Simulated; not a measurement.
# Mn2P2Li2, PBE0: a self-consistent calculation at fixed positions

Program: an electronic-structure code (development build), plane waves with its own PAW datasets. The cell is a known structure type with other elements put in, at an estimated volume. It was generated, and needn't be a real material.

## Input

Lengths are in Å, energies in eV and positions fractional. Keys for the starting density, mixing and convergence are left out.

```yaml
crystal:
  lattice:
    - [4.187739, 0.0, 0.0]
    - [0.0, 4.187739, 0.0]
    - [0.0, 0.0, 6.069913]
  atoms:
    - { symbol: Mn, position: [0.0, 0.0, 0.0], spin: 4.5 }
    - { symbol: Mn, position: [0.5, 0.5, 0.0], spin: -4.5 }
    - { symbol: P, position: [0.0, 0.5, 0.758], spin: 0.0 }
    - { symbol: P, position: [0.5, 0.0, 0.242], spin: 0.0 }
    - { symbol: Li, position: [0.0, 0.0, 0.5], spin: 0.0 }
    - { symbol: Li, position: [0.5, 0.5, 0.5], spin: 0.0 }
kpoints:
  mp_grid: { grid: [3, 3, 2], shift: [0, 0, 0] }
magnetization:
  spin_polarized: true
scf:
  occupations: { method: gaussian, width: 0.0146 }
hamiltonian:
  pseudopotentials: { kind: paw }
  xc: pbe0
basis:
  ecutwfc: 420
```

## Result

The hybrid ran on the mesh above. Its free energy and density were then corrected to a 4×4×3 mesh, by adding the change that a PBE run showed between the two meshes.

- Free energy: -9723.2081 eV per cell, -1620.5347 eV per atom (its zero depends on the PAW datasets)
- Valence electrons: 46
- k-points at the start of the run: 6
- Spin: collinear
- Total spin moment of the cell: about 0.0 μB

Electrons near each atom are the smooth valence density's integral over a sphere (radii in Å: Mn 1.40, P 1.39, Li 1.40). The spheres may overlap, only waves up to 11 Å⁻¹ are summed, and the values aren't ionic charges. The spin moments are the program's own, from other spheres that don't overlap.

| Atom | Electrons | Spin moment, μB |
|---|---|---|
| Mn 1 | 14.07 | 4.24 |
| Mn 2 | 14.07 | -4.24 |
| P 3 | 4.66 | 0.00 |
| P 4 | 4.66 | 0.00 |
| Li 5 | 2.73 | -0.02 |
| Li 6 | 2.73 | 0.02 |

Long-wave Fourier components of the smooth valence density, as its integral over the cell times exp(-iG·r), in electrons:

| h k l | d, Å | Re | Im |
|---|---|---|---|
| 0 0 1 | 6.070 | 22.2 | 0.00 |
| 0 1 1 | 3.447 | 0.00 | -4.82 |
| 0 1 -1 | 3.447 | 0.00 | 4.82 |
| 1 0 1 | 3.447 | 0.00 | 4.82 |
| 1 0 -1 | 3.447 | 0.00 | -4.82 |
| 0 0 2 | 3.035 | 20.8 | 0.00 |
| 1 1 0 | 2.961 | 20.5 | 0.00 |
| 1 -1 0 | 2.961 | 20.5 | 0.00 |
| 1 1 1 | 2.661 | 15.5 | 0.00 |
| 1 1 -1 | 2.661 | 15.5 | 0.00 |
| 1 -1 1 | 2.661 | 15.5 | 0.00 |
| 1 -1 -1 | 2.661 | 15.5 | 0.00 |
| 0 1 2 | 2.458 | 0.00 | -0.26 |
| 0 1 -2 | 2.458 | 0.00 | 0.26 |

This state isn't known to be the ground state.
